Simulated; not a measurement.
# Ti2N2Br2, PBE: a self-consistent calculation at fixed positions

Program: an electronic-structure code (development build), plane waves with its own PAW datasets. The cell is strained, with displaced atoms. It was generated, and needn't be a real material.

## Input

Lengths are in Å, energies in eV and positions fractional. Keys for the starting density, mixing and convergence are left out.

```yaml
crystal:
  lattice:
    - [3.873586, 0.049592, -0.030709]
    - [0.042293, 3.195256, 0.028041]
    - [-0.065155, 0.069763, 8.284097]
  atoms:
    - { symbol: Ti, position: [0.978918, 0.50423, 0.080287] }
    - { symbol: Ti, position: [0.506631, 0.992046, 0.912594] }
    - { symbol: "N", position: [0.028718, 0.001067, 0.928451] }
    - { symbol: "N", position: [0.498227, 0.481146, 0.058093] }
    - { symbol: Br, position: [0.999444, 0.016114, 0.322956] }
    - { symbol: Br, position: [0.497563, 0.515344, 0.65832] }
kpoints:
  mp_grid: { grid: [5, 6, 2], shift: [0.5, 0.5, 0.5] }
magnetization:
  spin_polarized: false
scf:
  occupations: { method: fermi_dirac }
  lower_state_search: "off"
hamiltonian:
  pseudopotentials: { kind: paw }
  xc: pbe
basis:
  ecutwfc: 420
```

## Result

- Free energy: -11341.1561 eV per cell, -1890.1927 eV per atom (its zero depends on the PAW datasets)
- Energy extrapolated to zero smearing: -11341.1550 eV per cell
- Valence electrons: 48
- k-points at the start of the run: 30
- Spin: not polarised

Electrons near each atom are the smooth valence density's integral over a sphere (radii in Å: Ti 1.40, N 1.02, Br 1.40). The spheres may overlap, only waves up to 11 Å⁻¹ are summed, and the values aren't ionic charges.

| Atom | Electrons |
|---|---|
| Ti 1 | 11.80 |
| Ti 2 | 11.85 |
| N 3 | 5.04 |
| N 4 | 5.07 |
| Br 5 | 6.13 |
| Br 6 | 6.09 |

Long-wave Fourier components of the smooth valence density, as the integral over the cell of the density times exp(-iG·r), in electrons:

| h k l | d, Å | Re | Im |
|---|---|---|---|
| 0 0 1 | 8.282 | 21.6 | 0.45 |
| 0 0 2 | 4.141 | 9.90 | 0.31 |
| 1 0 0 | 3.872 | -0.13 | 0.68 |
| 1 0 -1 | 3.530 | -0.38 | 12.0 |
| 1 0 1 | 3.486 | 1.01 | -10.6 |
| 0 1 0 | 3.194 | 0.01 | 0.11 |
| 0 1 1 | 2.998 | -0.71 | 5.03 |
| 0 1 -1 | 2.963 | 0.75 | -4.94 |
| 1 0 -2 | 2.851 | -1.40 | 3.18 |
| 1 0 2 | 2.806 | 0.49 | -2.72 |
| 0 0 3 | 2.761 | 6.98 | 1.14 |
| 0 1 2 | 2.551 | -1.28 | 18.6 |
| 0 1 -2 | 2.508 | -1.16 | -18.1 |
| 1 1 0 | 2.496 | -2.82 | -1.24 |

This state isn't known to be the ground state.
